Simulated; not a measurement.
# Pd3Cd3Nd3, PBE: a self-consistent calculation at fixed positions

Program: an electronic-structure code (development build), plane waves with its own PAW datasets. The cell is a known structure type with other elements put in, then strained and with its atoms displaced. It was generated, and needn't be a real material.

## Input

Lengths are in Å, energies in eV and positions fractional. Keys for the starting density, mixing and convergence are left out.

```yaml
crystal:
  lattice:
    - [3.958583, 6.688997, 0.108251]
    - [-3.885701, 6.646919, 0.110077]
    - [-0.000913, 0.062977, 3.91485]
  atoms:
    - { symbol: Pd, position: [0.97782, 0.009567, 0.506051] }
    - { symbol: Cd, position: [0.239248, 0.756792, 0.997626] }
    - { symbol: Cd, position: [0.752991, 0.99058, 0.99056] }
    - { symbol: Cd, position: [0.007193, 0.230584, 0.012266] }
    - { symbol: Nd, position: [0.564075, 0.423518, 0.507652] }
    - { symbol: Nd, position: [0.421595, 0.010634, 0.516051] }
    - { symbol: Nd, position: [0.991461, 0.598372, 0.503523] }
    - { symbol: Pd, position: [0.328671, 0.33909, 0.988946] }
    - { symbol: Pd, position: [0.646257, 0.67855, 0.01802] }
kpoints:
  mp_grid: { grid: [3, 3, 5], shift: [0.0, 0.0, 0.5] }
magnetization:
  spin_polarized: false
scf:
  occupations: { method: fermi_dirac }
  lower_state_search: "off"
hamiltonian:
  pseudopotentials: { kind: paw }
  xc: pbe
basis:
  ecutwfc: 420
```

## Result

- Free energy: -67675.5269 eV per cell, -7519.5030 eV per atom (its zero depends on the PAW datasets)
- Energy extrapolated to zero smearing: -67674.5802 eV per cell
- Valence electrons: 156
- k-points at the start of the run: 23
- Spin: not polarised

Electrons near each atom are the smooth valence density's integral over a sphere (radii in Å: Pd 1.40, Cd 1.40, Nd 1.40). The spheres may overlap, only waves up to 11 Å⁻¹ are summed, and the values aren't ionic charges.

| Atom | Electrons |
|---|---|
| Pd 1 | 17.39 |
| Cd 2 | 18.85 |
| Cd 3 | 18.91 |
| Cd 4 | 18.83 |
| Nd 5 | 11.53 |
| Nd 6 | 11.54 |
| Nd 7 | 11.50 |
| Pd 8 | 17.33 |
| Pd 9 | 17.29 |

Long-wave Fourier components of the smooth valence density, as its integral over the cell times exp(-iG·r), in electrons:

| h k l | d, Å | Re | Im |
|---|---|---|---|
| 1 0 0 | 6.793 | 8.95 | -0.23 |
| 0 1 0 | 6.729 | 13.6 | 1.69 |
| 1 1 0 | 6.665 | 10.9 | 3.77 |
| 1 -1 0 | 3.922 | 20.7 | 19.2 |
| 0 0 1 | 3.913 | 34.7 | 1.36 |
| 2 1 0 | 3.884 | 16.8 | -11.9 |
| 1 2 0 | 3.848 | 12.7 | 12.0 |
| 1 1 1 | 3.424 | -7.99 | -2.07 |
| 1 0 1 | 3.414 | -3.30 | -4.36 |
| 0 1 1 | 3.408 | -2.02 | 3.69 |
| 2 0 0 | 3.396 | 4.34 | 0.80 |
| 1 0 -1 | 3.368 | -6.04 | -2.37 |
| 0 2 0 | 3.364 | -0.82 | -2.51 |
| 0 1 -1 | 3.358 | -3.66 | 0.35 |

This state isn't known to be the ground state.
